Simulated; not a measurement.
# Se8Cm4, PBE: a self-consistent calculation at fixed positions

Program: an electronic-structure code (development build), plane waves with its own PAW datasets. The cell is disordered. It was generated, and needn't be a real material.

## Input

Lengths are in Å, energies in eV and positions fractional. Keys for the starting density, mixing and convergence are left out.

```yaml
crystal:
  lattice:
    - [6.134929, 0.840715, -0.410151]
    - [-0.704449, 6.684801, 0.221899]
    - [-0.53148, -0.113011, 6.853922]
  atoms:
    - { symbol: Se, position: [0.629361, 0.482135, 0.912089] }
    - { symbol: Se, position: [0.273069, 0.178794, 0.75118] }
    - { symbol: Se, position: [0.132405, 0.104032, 0.092866] }
    - { symbol: Se, position: [0.019803, 0.359205, 0.348583] }
    - { symbol: Se, position: [0.755417, 0.920709, 0.006354] }
    - { symbol: Se, position: [0.930956, 0.510906, 0.680997] }
    - { symbol: Se, position: [0.488394, 0.801468, 0.685124] }
    - { symbol: Se, position: [0.49831, 0.931319, 0.284961] }
    - { symbol: Cm, position: [0.79462, 0.106265, 0.61589] }
    - { symbol: Cm, position: [0.551106, 0.492582, 0.365776] }
    - { symbol: Cm, position: [0.081676, 0.793841, 0.403223] }
    - { symbol: Cm, position: [0.225483, 0.689244, 0.988006] }
kpoints:
  mp_grid: { grid: [3, 3, 3], shift: [0.5, 0.5, 0.0] }
magnetization:
  spin_polarized: false
scf:
  occupations: { method: fermi_dirac }
  lower_state_search: "off"
hamiltonian:
  pseudopotentials: { kind: paw }
  xc: pbe
basis:
  ecutwfc: 420
```

## Result

- Free energy: -108519.1508 eV per cell, -9043.2626 eV per atom (its zero depends on the PAW datasets)
- Energy extrapolated to zero smearing: -108518.0181 eV per cell
- Valence electrons: 200
- k-points at the start of the run: 14
- Spin: not polarised

Electrons near each atom are the smooth valence density's integral over a sphere (radii in Å: Se 1.40, Cm 1.40). The spheres may overlap, only waves up to 11 Å⁻¹ are summed, and the values aren't ionic charges.

| Atom | Electrons |
|---|---|
| Se 1 | 14.95 |
| Se 2 | 14.85 |
| Se 3 | 15.02 |
| Se 4 | 15.03 |
| Se 5 | 14.97 |
| Se 6 | 15.14 |
| Se 7 | 15.08 |
| Se 8 | 15.08 |
| Cm 9 | 15.56 |
| Cm 10 | 15.52 |
| Cm 11 | 15.59 |
| Cm 12 | 15.57 |

Long-wave Fourier components of the smooth valence density, as its integral over the cell times exp(-iG·r), in electrons:

| h k l | d, Å | Re | Im |
|---|---|---|---|
| 0 0 1 | 6.800 | -3.42 | 5.27 |
| 0 1 0 | 6.720 | 5.47 | 12.0 |
| 1 0 0 | 6.137 | 2.11 | -0.01 |
| 1 0 -1 | 4.926 | 4.38 | -2.92 |
| 0 1 1 | 4.851 | 13.6 | 0.09 |
| 0 1 -1 | 4.712 | 3.76 | 12.1 |
| 1 1 0 | 4.608 | -0.13 | -26.2 |
| 1 -1 0 | 4.459 | -5.83 | 11.1 |
| 1 0 1 | 4.259 | -16.3 | -12.5 |
| 1 1 -1 | 3.983 | 3.91 | 11.7 |
| 1 -1 -1 | 3.963 | 20.3 | -1.03 |
| 1 1 1 | 3.666 | 7.33 | -5.42 |
| 1 -1 1 | 3.532 | 24.6 | -2.98 |
| 0 0 2 | 3.400 | -5.62 | 9.25 |

This state isn't known to be the ground state.
